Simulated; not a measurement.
# I2Mn2O8H2, a composed functional: a self-consistent calculation at fixed positions

Program: an electronic-structure code (development build), plane waves with its own PAW datasets. The cell is a known structure type with other elements put in, at an estimated volume. It was generated, and needn't be a real material.

## Input

Lengths are in Å, energies in eV and positions fractional. Keys for the starting density, mixing and convergence are left out.

```yaml
crystal:
  lattice:
    - [4.71138537, 0.0, 0.0]
    - [2.35569268, -5.66127856, 0.0]
    - [0.00211542, 0.0, -6.37775292]
  atoms:
    - { symbol: I, position: [0.77094, 0.38992, 0.6449] }
    - { symbol: I, position: [0.16086, 0.61008, 0.1449] }
    - { symbol: Mn, position: [0.4641, 0.0024, 0.8962] }
    - { symbol: Mn, position: [0.4665, 0.9976, 0.3962] }
    - { symbol: O, position: [0.7014, 0.1132, 0.6455] }
    - { symbol: O, position: [0.8146, 0.8868, 0.1455] }
    - { symbol: O, position: [0.0416, 0.3128, 0.4301] }
    - { symbol: O, position: [0.3544, 0.6872, 0.9301] }
    - { symbol: O, position: [0.5753, 0.3174, 0.4285] }
    - { symbol: O, position: [0.8927, 0.6826, 0.9285] }
    - { symbol: O, position: [0.2081, 0.1758, 0.1468] }
    - { symbol: O, position: [0.3839, 0.8242, 0.6468] }
    - { symbol: H, position: [0.035, 0.33, 0.14] }
    - { symbol: H, position: [0.365, 0.67, 0.64] }
kpoints:
  mp_grid: { grid: [4, 3, 3], shift: [0.5, 0.5, 0.5] }
magnetization:
  spin_polarized: false
scf:
  occupations: { method: gaussian, width: 0.1402 }
  lower_state_search: "off"
hamiltonian:
  pseudopotentials: { kind: paw }
  xc: { exchange: pbe, correlation: lda }
basis:
  ecutwfc: 420
```

## Result

- Free energy: -27605.4783 eV per cell, -1971.8199 eV per atom (its zero depends on the PAW datasets)
- Energy extrapolated to zero smearing: -27605.3756 eV per cell
- Valence electrons: 114
- k-points at the start of the run: 18
- Spin: not polarised

Electrons near each atom are the smooth valence density's integral over a sphere (radii in Å: I 1.40, Mn 1.40, O 0.95, H 0.66). The spheres may overlap, only waves up to 11 Å⁻¹ are summed, and the values aren't ionic charges.

| Atom | Electrons |
|---|---|
| I 1 | 16.16 |
| I 2 | 16.16 |
| Mn 3 | 14.31 |
| Mn 4 | 14.32 |
| O 5 | 5.75 |
| O 6 | 5.75 |
| O 7 | 5.79 |
| O 8 | 5.79 |
| O 9 | 5.80 |
| O 10 | 5.79 |
| O 11 | 5.84 |
| O 12 | 5.84 |
| H 13 | 1.05 |
| H 14 | 1.05 |

Long-wave Fourier components of the smooth valence density, as its integral over the cell times exp(-iG·r), in electrons:

| h k l | d, Å | Re | Im |
|---|---|---|---|
| 0 1 0 | 5.661 | 8.51 | 0.00 |
| 1 0 0 | 4.350 | -15.9 | -2.79 |
| 1 1 0 | 4.350 | -15.9 | -2.79 |
| 0 1 1 | 4.234 | 1.48 | 24.5 |
| 0 1 -1 | 4.234 | -1.48 | 24.5 |
| 1 0 1 | 3.594 | -7.79 | -25.8 |
| 1 1 1 | 3.594 | 7.79 | 25.8 |
| 1 0 -1 | 3.593 | 25.6 | -4.61 |
| 1 1 -1 | 3.593 | -25.6 | 4.61 |
| 0 0 2 | 3.189 | 6.94 | -3.92 |
| 1 2 0 | 2.946 | -38.0 | -2.38 |
| 1 -1 0 | 2.946 | -38.0 | -2.38 |
| 0 2 0 | 2.831 | 7.55 | 0.00 |
| 0 1 2 | 2.778 | 1.90 | 18.2 |

This state isn't known to be the ground state.
